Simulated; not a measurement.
# NaO6NiSr2, r2SCAN: a self-consistent calculation at fixed positions

Program: an electronic-structure code (development build), plane waves with its own PAW datasets. The cell is a known structure type with other elements put in, at an estimated volume. It was generated, and needn't be a real material.

## Input

Lengths are in Å, energies in eV and positions fractional. Keys for the starting density, mixing and convergence are left out.

```yaml
crystal:
  lattice:
    - [0.0, 4.057384, 4.057384]
    - [4.057384, 0.0, 4.057384]
    - [4.057384, 4.057384, 0.0]
  atoms:
    - { symbol: Na, position: [0.0, 0.0, 0.0] }
    - { symbol: O, position: [0.75, 0.25, 0.25] }
    - { symbol: O, position: [0.25, 0.75, 0.25] }
    - { symbol: O, position: [0.25, 0.75, 0.75] }
    - { symbol: O, position: [0.75, 0.25, 0.75] }
    - { symbol: O, position: [0.25, 0.25, 0.75] }
    - { symbol: O, position: [0.75, 0.75, 0.25] }
    - { symbol: Ni, position: [0.5, 0.5, 0.5] }
    - { symbol: Sr, position: [0.25, 0.25, 0.25] }
    - { symbol: Sr, position: [0.75, 0.75, 0.75] }
kpoints:
  mp_grid: { grid: [4, 4, 4], shift: [0.0, 0.0, 0.0] }
magnetization:
  spin_polarized: false
scf:
  occupations: { method: fermi_dirac }
  lower_state_search: "off"
hamiltonian:
  pseudopotentials: { kind: paw }
  xc: r2scan
basis:
  ecutwfc: 500
```

## Result

- Free energy: -17853.4396 eV per cell, -1785.3440 eV per atom (its zero depends on the PAW datasets)
- Energy extrapolated to zero smearing: -17853.2107 eV per cell
- Valence electrons: 83
- k-points at the start of the run: 8
- Spin: not polarised

Electrons near each atom are the smooth valence density's integral over a sphere (radii in Å: Na 1.40, O 0.95, Ni 1.38, Sr 1.40). The spheres may overlap, only waves up to 11 Å⁻¹ are summed, and the values aren't ionic charges.

| Atom | Electrons |
|---|---|
| Na 1 | 9.50 |
| O 2 | 5.48 |
| O 3 | 5.48 |
| O 4 | 5.48 |
| O 5 | 5.48 |
| O 6 | 5.48 |
| O 7 | 5.48 |
| Ni 8 | 17.79 |
| Sr 9 | 7.96 |
| Sr 10 | 7.96 |

Long-wave Fourier components of the smooth valence density, as its integral over the cell times exp(-iG·r), in electrons:

| h k l | d, Å | Re | Im |
|---|---|---|---|
| 0 0 1 | 4.685 | -7.83 | 0.00 |
| 0 1 0 | 4.685 | -7.83 | 0.00 |
| 1 0 0 | 4.685 | -7.83 | 0.00 |
| 1 1 1 | 4.685 | -7.83 | 0.00 |
| 0 1 1 | 4.057 | 20.4 | 0.00 |
| 1 0 1 | 4.057 | 20.4 | 0.00 |
| 1 1 0 | 4.057 | 20.4 | 0.00 |
| 0 1 -1 | 2.869 | 19.7 | 0.00 |
| 1 0 -1 | 2.869 | 19.7 | 0.00 |
| 1 1 2 | 2.869 | 19.7 | 0.00 |
| 1 -1 0 | 2.869 | 19.7 | 0.00 |
| 1 2 1 | 2.869 | 19.7 | 0.00 |
| 2 1 1 | 2.869 | 19.7 | 0.00 |
| 1 1 -1 | 2.447 | -5.93 | 0.00 |

This state isn't known to be the ground state.
